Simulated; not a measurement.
# La3Pd3Ge, HSE06: a self-consistent calculation at fixed positions

Program: an electronic-structure code (development build), plane waves with its own PAW datasets. The cell is a known structure type with other elements put in, at an estimated volume. It was generated, and needn't be a real material.

## Input

Lengths are in Å, energies in eV and positions fractional. Keys for the starting density, mixing and convergence are left out.

```yaml
crystal:
  lattice:
    - [5.601383, 0.0, 0.0]
    - [0.0, 5.601383, 0.0]
    - [0.0, 0.0, 5.601383]
  atoms:
    - { symbol: La, position: [0.5, 0.5, 0.0] }
    - { symbol: La, position: [0.0, 0.5, 0.5] }
    - { symbol: La, position: [0.5, 0.0, 0.5] }
    - { symbol: Pd, position: [0.5, 0.0, 0.0] }
    - { symbol: Pd, position: [0.0, 0.5, 0.0] }
    - { symbol: Pd, position: [0.0, 0.0, 0.5] }
    - { symbol: Ge, position: [0.5, 0.5, 0.5] }
kpoints:
  mp_grid: { grid: [2, 2, 2], shift: [0, 0, 0] }
magnetization:
  spin_polarized: false
scf:
  occupations: { method: gaussian, width: 0.0294 }
hamiltonian:
  pseudopotentials: { kind: paw }
  xc: hse06
basis:
  ecutwfc: 420
```

## Result

The hybrid ran on the mesh above. Its free energy and density were then corrected to a 3×3×3 mesh, by adding the change that a PBE run showed between the two meshes.

- Free energy: -43985.6762 eV per cell, -6283.6680 eV per atom (its zero depends on the PAW datasets)
- Valence electrons: 101
- k-points at the start of the run: 4
- Spin: not polarised

Electrons near each atom are the smooth valence density's integral over a sphere (radii in Å: La 1.40, Pd 1.40, Ge 1.40). The spheres may overlap, only waves up to 11 Å⁻¹ are summed, and the values aren't ionic charges.

| Atom | Electrons |
|---|---|
| La 1 | 8.37 |
| La 2 | 8.37 |
| La 3 | 8.37 |
| Pd 4 | 17.37 |
| Pd 5 | 17.37 |
| Pd 6 | 17.37 |
| Ge 7 | 13.47 |

Long-wave Fourier components of the smooth valence density, as its integral over the cell times exp(-iG·r), in electrons:

| h k l | d, Å | Re | Im |
|---|---|---|---|
| 0 0 1 | 5.601 | -4.41 | 0.00 |
| 0 1 0 | 5.601 | -4.41 | 0.00 |
| 1 0 0 | 5.601 | -4.41 | 0.00 |
| 0 1 1 | 3.961 | -8.39 | 0.00 |
| 0 1 -1 | 3.961 | -8.39 | 0.00 |
| 1 0 1 | 3.961 | -8.39 | 0.00 |
| 1 0 -1 | 3.961 | -8.39 | 0.00 |
| 1 1 0 | 3.961 | -8.39 | 0.00 |
| 1 -1 0 | 3.961 | -8.39 | 0.00 |
| 1 1 1 | 3.234 | -33.8 | 0.00 |
| 1 1 -1 | 3.234 | -33.8 | 0.00 |
| 1 -1 1 | 3.234 | -33.8 | 0.00 |
| 1 -1 -1 | 3.234 | -33.8 | 0.00 |
| 0 0 2 | 2.801 | 53.1 | 0.00 |

This state isn't known to be the ground state.
